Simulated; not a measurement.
# SeBi2O2, a composed functional: a self-consistent calculation at fixed positions

Program: an electronic-structure code (development build), plane waves with its own PAW datasets. The cell is a known structure type with other elements put in, at an estimated volume, with no exact symmetry. It was generated, and needn't be a real material.

## Input

Lengths are in Å, energies in eV and positions fractional. Keys for the starting density, mixing and convergence are left out.

```yaml
crystal:
  lattice:
    - [0.0917516, 3.97770433, -0.1170881]
    - [3.89345995, 0.0917516, 0.05282804]
    - [1.90969894, 2.2184852, -6.56119759]
  atoms:
    - { symbol: Se, position: [0.009119, 0.994584, 0.002415] }
    - { symbol: Bi, position: [0.365327, 0.339358, 0.287881] }
    - { symbol: Bi, position: [0.635613, 0.645114, 0.711603] }
    - { symbol: O, position: [0.501792, 0.994067, 0.001343] }
    - { symbol: O, position: [0.996181, 0.496517, 0.993981] }
kpoints:
  mp_grid: { grid: [5, 5, 3], shift: [0.0, 0.0, 0.5] }
magnetization:
  spin_polarized: false
scf:
  occupations: { method: fermi_dirac }
  lower_state_search: "off"
hamiltonian:
  pseudopotentials: { kind: paw }
  xc:
    exchange: { pbe: { weight: 1.0, kappa: 0.529, mu: 0.2467 } }
    correlation: lyp
basis:
  ecutwfc: 420
```

## Result

- Free energy: -31424.2099 eV per cell, -6284.8420 eV per atom (its zero depends on the PAW datasets)
- Energy extrapolated to zero smearing: -31424.1716 eV per cell
- Valence electrons: 58
- k-points at the start of the run: 38
- Spin: not polarised

Electrons near each atom are the smooth valence density's integral over a sphere (radii in Å: Se 1.40, Bi 1.40, O 0.95). The spheres may overlap, only waves up to 11 Å⁻¹ are summed, and the values aren't ionic charges.

| Atom | Electrons |
|---|---|
| Se 1 | 15.52 |
| Bi 2 | 12.60 |
| Bi 3 | 12.60 |
| O 4 | 5.68 |
| O 5 | 5.70 |

Long-wave Fourier components of the smooth valence density, as the integral over the cell of the density times exp(-iG·r), in electrons:

| h k l | d, Å | Re | Im |
|---|---|---|---|
| 0 0 1 | 6.519 | 19.6 | -0.07 |
| 1 0 1 | 3.861 | 1.14 | -0.46 |
| 0 1 0 | 3.756 | 1.24 | -0.04 |
| 1 0 0 | 3.737 | -0.46 | -0.47 |
| 0 1 1 | 3.698 | -0.37 | -0.54 |
| 0 0 2 | 3.259 | 5.34 | -0.11 |
| 1 0 2 | 3.020 | 25.4 | -0.36 |
| 0 1 -1 | 2.940 | 24.8 | 1.47 |
| 0 1 2 | 2.858 | 23.5 | 0.39 |
| 1 0 -1 | 2.849 | 23.4 | -0.53 |
| 1 1 1 | 2.847 | 16.6 | -0.14 |
| 1 -1 0 | 2.714 | 15.6 | -1.45 |
| 1 1 2 | 2.629 | -1.35 | -1.21 |
| 1 1 0 | 2.589 | -1.30 | -0.65 |

This state isn't known to be the ground state.
